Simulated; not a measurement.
# ReCaBa2O6, PBE +U: a self-consistent calculation at fixed positions

Program: an electronic-structure code (development build), plane waves with its own PAW datasets. The cell is a known structure type with other elements put in, at an estimated volume. It was generated, and needn't be a real material.

## Input

Lengths are in Å, energies in eV and positions fractional. Keys for the starting density, mixing and convergence are left out.

```yaml
crystal:
  lattice:
    - [0.0, 4.20973276, 4.20973276]
    - [4.20973276, 0.0, 4.20973276]
    - [4.20973276, 4.20973276, 0.0]
  atoms:
    - { symbol: Re, position: [0.0, 0.0, 0.0], spin: 1.0 }
    - { symbol: Ca, position: [0.5, 0.5, 0.5] }
    - { symbol: Ba, position: [0.25, 0.25, 0.25] }
    - { symbol: Ba, position: [0.75, 0.75, 0.75] }
    - { symbol: O, position: [0.770801038, 0.229198962, 0.229198962] }
    - { symbol: O, position: [0.229198962, 0.770801038, 0.770801038] }
    - { symbol: O, position: [0.229198962, 0.770801038, 0.229198962] }
    - { symbol: O, position: [0.770801038, 0.229198962, 0.770801038] }
    - { symbol: O, position: [0.229198962, 0.229198962, 0.770801038] }
    - { symbol: O, position: [0.770801038, 0.770801038, 0.229198962] }
kpoints:
  mp_grid: { grid: [4, 4, 4], shift: [0.0, 0.0, 0.0] }
magnetization:
  spin_polarized: true
scf:
  occupations: { method: fermi_dirac, width: 0.0152 }
hamiltonian:
  pseudopotentials: { kind: paw }
  xc: pbe
  hubbard:
    projectors: all-electron-ortho-atomic
    sites: [{ species: Re, l: d, u_eff: 1.82 }]
basis:
  ecutwfc: 420
```

## Result

- Free energy: -27996.9733 eV per cell, -2799.6973 eV per atom (its zero depends on the PAW datasets)
- Energy extrapolated to zero smearing: -27996.9727 eV per cell
- Valence electrons: 81
- k-points at the start of the run: 36 (the crystal's symmetry wasn't imposed)
- Spin: collinear
- Total spin moment of the cell: about 1.0 μB

Electrons near each atom are the smooth valence density's integral over a sphere (radii in Å: Re 1.40, Ca 1.40, Ba 1.40, O 0.95). The spheres may overlap, only waves up to 11 Å⁻¹ are summed, and the values aren't ionic charges. The spin moments are the program's own, from other spheres that don't overlap.

| Atom | Electrons | Spin moment, μB |
|---|---|---|
| Re 1 | 14.59 | 0.46 |
| Ca 2 | 8.80 | 0.01 |
| Ba 3 | 7.35 | 0.01 |
| Ba 4 | 7.35 | 0.01 |
| O 5 | 5.71 | 0.01 |
| O 6 | 5.71 | 0.01 |
| O 7 | 5.71 | 0.01 |
| O 8 | 5.71 | 0.01 |
| O 9 | 5.71 | 0.01 |
| O 10 | 5.71 | 0.01 |

Eigenvalues of the Hubbard occupation matrices (spin up; spin down):

- Re 1 5d: 0.44 0.44 0.51 0.51 0.86; 0.36 0.39 0.39 0.42 0.42

Long-wave Fourier components of the smooth valence density, as the integral over the cell of the density times exp(-iG·r), in electrons:

| h k l | d, Å | Re | Im |
|---|---|---|---|
| 0 0 1 | 4.861 | 7.96 | 0.00 |
| 0 1 0 | 4.861 | 7.94 | 0.00 |
| 1 0 0 | 4.861 | 7.96 | 0.00 |
| 1 1 1 | 4.861 | 7.96 | 0.00 |
| 0 1 1 | 4.210 | 17.5 | 0.00 |
| 1 0 1 | 4.210 | 17.5 | 0.00 |
| 1 1 0 | 4.210 | 17.5 | 0.00 |
| 0 1 -1 | 2.977 | 11.8 | 0.00 |
| 1 0 -1 | 2.977 | 11.9 | 0.00 |
| 1 1 2 | 2.977 | 11.9 | 0.00 |
| 1 2 1 | 2.977 | 11.8 | 0.00 |
| 1 -1 0 | 2.977 | 11.8 | 0.00 |
| 2 1 1 | 2.977 | 11.9 | 0.00 |
| 0 1 2 | 2.539 | 0.75 | 0.00 |

This state isn't known to be the ground state.
